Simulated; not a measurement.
# ThH2, r2SCANh: a self-consistent calculation at fixed positions

Program: an electronic-structure code (development build), plane waves with its own PAW datasets. The cell is a known structure type with other elements put in, at an estimated volume. It was generated, and needn't be a real material.

## Input

Lengths are in Å, energies in eV and positions fractional. Keys for the starting density, mixing and convergence are left out.

```yaml
crystal:
  lattice:
    - [0.0, 2.785508, 2.785508]
    - [2.785508, 0.0, 2.785508]
    - [2.785508, 2.785508, 0.0]
  atoms:
    - { symbol: Th, position: [0.0, 0.0, 0.0] }
    - { symbol: H, position: [0.25, 0.25, 0.25] }
    - { symbol: H, position: [0.75, 0.75, 0.75] }
kpoints:
  mp_grid: { grid: [3, 3, 3], shift: [0, 0, 0] }
magnetization:
  spin_polarized: false
scf:
  occupations: { method: fermi_dirac }
hamiltonian:
  pseudopotentials: { kind: paw }
  xc: r2scanh
basis:
  ecutwfc: 500
```

## Result

The hybrid ran on the mesh above. Its free energy and density were then corrected to a 6×6×6 mesh, by adding the change that an r2SCAN run showed between the two meshes.

- Free energy: -13276.7344 eV per cell, -4425.5781 eV per atom (its zero depends on the PAW datasets)
- Valence electrons: 14
- k-points at the start of the run: 4
- Spin: not polarised

Electrons near each atom are the smooth valence density's integral over a sphere (radii in Å: Th 1.40, H 0.66). The spheres may overlap, only waves up to 11 Å⁻¹ are summed, and the values aren't ionic charges.

| Atom | Electrons |
|---|---|
| Th 1 | 8.43 |
| H 2 | 0.69 |
| H 3 | 0.69 |

Long-wave Fourier components of the smooth valence density, as its integral over the cell times exp(-iG·r), in electrons:

| h k l | d, Å | Re | Im |
|---|---|---|---|
| 0 1 0 | 3.216 | 4.19 | 0.00 |
| 1 0 0 | 3.216 | 4.19 | 0.00 |
| 1 1 1 | 3.216 | 4.19 | 0.00 |
| 0 0 1 | 3.216 | 4.19 | 0.00 |
| 0 1 1 | 2.785 | 1.87 | 0.00 |
| 1 0 1 | 2.785 | 1.87 | 0.00 |
| 1 1 0 | 2.785 | 1.87 | 0.00 |
| 1 2 1 | 1.970 | 1.92 | 0.00 |
| 1 -1 0 | 1.970 | 1.92 | 0.00 |
| 2 1 1 | 1.970 | 1.92 | 0.00 |
| 0 1 -1 | 1.970 | 1.92 | 0.00 |
| 1 0 -1 | 1.970 | 1.92 | 0.00 |
| 1 1 2 | 1.970 | 1.92 | 0.00 |
| 0 2 1 | 1.680 | 0.19 | 0.00 |

This state isn't known to be the ground state.
